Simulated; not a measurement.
# Ho2In2BeS, PBE: a self-consistent calculation at fixed positions

Program: an electronic-structure code (development build), plane waves with its own PAW datasets. The cell is a stack of two films. It was generated, and needn't be a real material.

## Input

Lengths are in Å, energies in eV and positions fractional. Keys for the starting density, mixing and convergence are left out.

```yaml
crystal:
  lattice:
    - [5.108256, 0.011768, -0.051886]
    - [0.008106, 3.613065, 0.02696]
    - [-0.081119, 0.061193, 7.833682]
  symmetry: { detect: false, time_reversal: true }
  atoms:
    - { symbol: Ho, position: [0.398554, 0.444826, 0.176162], spin: 4.0 }
    - { symbol: Ho, position: [0.881642, 0.459533, 0.542243], spin: 4.0 }
    - { symbol: In, position: [0.882963, 0.976427, 0.159611] }
    - { symbol: In, position: [0.400988, 0.927564, 0.538472] }
    - { symbol: Be, position: [0.513805, 0.164774, 0.830668] }
    - { symbol: S, position: [0.770355, 0.560696, 0.83299] }
kpoints:
  mp_grid: { grid: [4, 5, 3], shift: [0.5, 0.0, 0.5] }
magnetization:
  spin_polarized: true
scf:
  occupations: { method: fermi_dirac }
  lower_state_search: standard
hamiltonian:
  pseudopotentials: { kind: paw }
  xc: pbe
basis:
  ecutwfc: 420
```

## Result

- Free energy: -34830.1380 eV per cell, -5805.0230 eV per atom (its zero depends on the PAW datasets)
- Energy extrapolated to zero smearing: -34829.9920 eV per cell
- Valence electrons: 76
- k-points at the start of the run: 30
- Spin: collinear
- Total spin moment of the cell: about 7.1 μB

Electrons near each atom are the smooth valence density's integral over a sphere (radii in Å: Ho 1.40, In 1.40, Be 1.31, S 1.32). The spheres may overlap, only waves up to 11 Å⁻¹ are summed, and the values aren't ionic charges. The spin moments are the program's own, from other spheres that don't overlap.

| Atom | Electrons | Spin moment, μB |
|---|---|---|
| Ho 1 | 18.88 | 3.49 |
| Ho 2 | 19.03 | 3.47 |
| In 3 | 11.49 | 0.00 |
| In 4 | 11.59 | 0.00 |
| Be 5 | 1.92 | -0.01 |
| S 6 | 5.50 | 0.00 |

Long-wave Fourier components of the smooth valence density, as its integral over the cell times exp(-iG·r), in electrons:

| h k l | d, Å | Re | Im |
|---|---|---|---|
| 0 0 1 | 7.832 | -11.7 | -13.3 |
| 1 0 0 | 5.107 | -2.66 | 6.95 |
| 1 0 -1 | 4.319 | 2.12 | -10.6 |
| 1 0 1 | 4.238 | -14.5 | 2.46 |
| 0 0 2 | 3.916 | 5.96 | -29.2 |
| 0 1 0 | 3.613 | -15.0 | -3.24 |
| 0 1 1 | 3.300 | -0.31 | -0.17 |
| 0 1 -1 | 3.261 | 7.04 | -2.44 |
| 1 0 -2 | 3.139 | 9.15 | 4.00 |
| 1 0 2 | 3.077 | 5.88 | 6.67 |
| 1 1 0 | 2.956 | -0.13 | -2.87 |
| 1 -1 0 | 2.943 | 0.08 | -2.66 |
| 1 -1 -1 | 2.777 | 15.6 | 29.5 |
| 1 1 1 | 2.766 | 34.6 | 9.37 |

This state isn't known to be the ground state. An open f shell has many self-consistent states, and a run often ends in a higher one.
